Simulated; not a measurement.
# Cu8CdAs4, a composed functional: a self-consistent calculation at fixed positions

Program: an electronic-structure code (development build), plane waves with its own PAW datasets. The cell is a known structure type with other elements put in, then strained and with its atoms displaced. It was generated, and needn't be a real material.

## Input

Lengths are in Å, energies in eV and positions fractional. Keys for the starting density, mixing and convergence are left out.

```yaml
crystal:
  lattice:
    - [0.016941, 0.022001, 3.951973]
    - [5.185527, -5.159617, 1.969322]
    - [5.053152, 5.044184, -1.924697]
  atoms:
    - { symbol: Cu, position: [0.360319, 0.668022, 0.390098] }
    - { symbol: Cu, position: [0.059026, 0.593925, 0.666358] }
    - { symbol: Cu, position: [0.634636, 0.379507, 0.627695] }
    - { symbol: Cu, position: [0.958569, 0.400255, 0.364525] }
    - { symbol: Cu, position: [0.710916, 0.554185, 0.872992] }
    - { symbol: Cu, position: [0.215955, 0.107759, 0.550722] }
    - { symbol: Cu, position: [0.304803, 0.453722, 0.106775] }
    - { symbol: Cu, position: [0.752295, 0.857553, 0.452936] }
    - { symbol: Cd, position: [0.979981, 0.004728, 0.047011] }
    - { symbol: As, position: [0.451715, 0.814005, 0.702511] }
    - { symbol: As, position: [0.228929, 0.312819, 0.795183] }
    - { symbol: As, position: [0.546388, 0.183843, 0.313826] }
    - { symbol: As, position: [0.741572, 0.704856, 0.215095] }
kpoints:
  mp_grid: { grid: [5, 3, 3], shift: [0.0, 0.0, 0.5] }
magnetization:
  spin_polarized: false
scf:
  occupations: { method: fermi_dirac }
  lower_state_search: "off"
hamiltonian:
  pseudopotentials: { kind: paw }
  xc: { exchange: { rpw86: 0.87, slater: 0.13 }, correlation: pbe }
basis:
  ecutwfc: 420
```

## Result

- Free energy: -80835.8982 eV per cell, -6218.1460 eV per atom (its zero depends on the PAW datasets)
- Energy extrapolated to zero smearing: -80835.8276 eV per cell
- Valence electrons: 232
- k-points at the start of the run: 23
- Spin: not polarised

Electrons near each atom are the smooth valence density's integral over a sphere (radii in Å: Cu 1.40, Cd 1.40, As 1.40). The spheres may overlap, only waves up to 11 Å⁻¹ are summed, and the values aren't ionic charges.

| Atom | Electrons |
|---|---|
| Cu 1 | 18.94 |
| Cu 2 | 19.00 |
| Cu 3 | 19.00 |
| Cu 4 | 18.67 |
| Cu 5 | 18.95 |
| Cu 6 | 18.69 |
| Cu 7 | 18.56 |
| Cu 8 | 19.12 |
| Cd 9 | 18.58 |
| As 10 | 14.25 |
| As 11 | 14.40 |
| As 12 | 14.14 |
| As 13 | 14.53 |

Long-wave Fourier components of the smooth valence density, as its integral over the cell times exp(-iG·r), in electrons:

| h k l | d, Å | Re | Im |
|---|---|---|---|
| 0 1 0 | 7.317 | -40.2 | 6.42 |
| 0 0 1 | 7.153 | -39.8 | 0.52 |
| 0 1 1 | 5.118 | -1.45 | -15.9 |
| 0 1 -1 | 5.112 | -8.30 | 7.99 |
| 1 0 0 | 3.700 | -1.88 | 0.69 |
| 1 1 0 | 3.697 | -16.7 | -6.92 |
| 1 0 -1 | 3.676 | -0.14 | 1.78 |
| 1 1 -1 | 3.672 | -6.19 | 13.6 |
| 0 2 0 | 3.658 | 11.2 | 2.19 |
| 0 0 2 | 3.577 | -2.84 | -3.82 |
| 0 2 1 | 3.259 | 29.1 | 4.25 |
| 0 2 -1 | 3.256 | 34.7 | -8.82 |
| 0 1 2 | 3.215 | 25.5 | -9.18 |
| 0 1 -2 | 3.212 | 39.3 | 5.73 |

This state isn't known to be the ground state.
